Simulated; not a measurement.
# Si4Re4La2, a composed functional: a self-consistent calculation at fixed positions

Program: an electronic-structure code (development build), plane waves with its own PAW datasets. The cell is strained, with displaced atoms. It was generated, and needn't be a real material.

## Input

Lengths are in Å, energies in eV and positions fractional. Keys for the starting density, mixing and convergence are left out.

```yaml
crystal:
  lattice:
    - [-0.159992, 4.22424, 0.157008]
    - [4.346589, -0.16349, 0.028945]
    - [2.021417, 1.631942, -9.795169]
  atoms:
    - { symbol: Si, position: [0.592707, 0.36425, 0.288238] }
    - { symbol: Si, position: [0.400778, 0.634691, 0.707622] }
    - { symbol: Re, position: [0.973908, 0.71642, 0.573801] }
    - { symbol: Re, position: [0.048068, 0.282981, 0.423507] }
    - { symbol: Re, position: [0.457114, 0.198657, 0.577192] }
    - { symbol: Re, position: [0.538589, 0.797694, 0.422295] }
    - { symbol: La, position: [0.162754, 0.918151, 0.175214] }
    - { symbol: La, position: [0.842093, 0.078747, 0.831196] }
    - { symbol: Si, position: [0.718837, 0.469467, 0.064147] }
    - { symbol: Si, position: [0.271643, 0.544633, 0.930932] }
kpoints:
  mp_grid: { grid: [4, 4, 2], shift: [0.0, 0.5, 0.5] }
magnetization:
  spin_polarized: false
scf:
  occupations: { method: gaussian, width: 0.0169 }
  lower_state_search: "off"
hamiltonian:
  pseudopotentials: { kind: paw }
  xc: { exchange: rpbe, correlation: pbe }
basis:
  ecutwfc: 420
```

## Result

- Free energy: -58602.4741 eV per cell, -5860.2474 eV per atom (its zero depends on the PAW datasets)
- Energy extrapolated to zero smearing: -58602.4735 eV per cell
- Valence electrons: 98
- k-points at the start of the run: 16
- Spin: not polarised

Electrons near each atom are the smooth valence density's integral over a sphere (radii in Å: Si 1.40, Re 1.40, La 1.40). The spheres may overlap, only waves up to 11 Å⁻¹ are summed, and the values aren't ionic charges.

| Atom | Electrons |
|---|---|
| Si 1 | 4.00 |
| Si 2 | 4.04 |
| Re 3 | 13.95 |
| Re 4 | 13.96 |
| Re 5 | 13.97 |
| Re 6 | 13.96 |
| La 7 | 8.31 |
| La 8 | 8.30 |
| Si 9 | 3.58 |
| Si 10 | 3.58 |

Long-wave Fourier components of the smooth valence density, as its integral over the cell times exp(-iG·r), in electrons:

| h k l | d, Å | Re | Im |
|---|---|---|---|
| 0 0 1 | 9.865 | -36.1 | -0.36 |
| 0 0 2 | 4.933 | 17.9 | 0.60 |
| 0 1 0 | 4.252 | 6.40 | 0.36 |
| 0 1 1 | 4.220 | 2.23 | -0.04 |
| 1 0 0 | 4.180 | 2.60 | -1.96 |
| 1 0 1 | 4.049 | -1.86 | 1.95 |
| 1 0 -1 | 3.676 | 7.15 | 1.37 |
| 0 1 -1 | 3.651 | -1.54 | -0.09 |
| 0 1 2 | 3.591 | 0.56 | 0.23 |
| 1 0 2 | 3.424 | -6.48 | -0.25 |
| 0 0 3 | 3.288 | -11.2 | 0.60 |
| 1 -1 0 | 3.141 | 0.08 | -0.05 |
| 1 -1 -1 | 3.033 | -4.56 | 0.65 |
| 1 0 -2 | 2.997 | 4.32 | -0.52 |

This state isn't known to be the ground state.
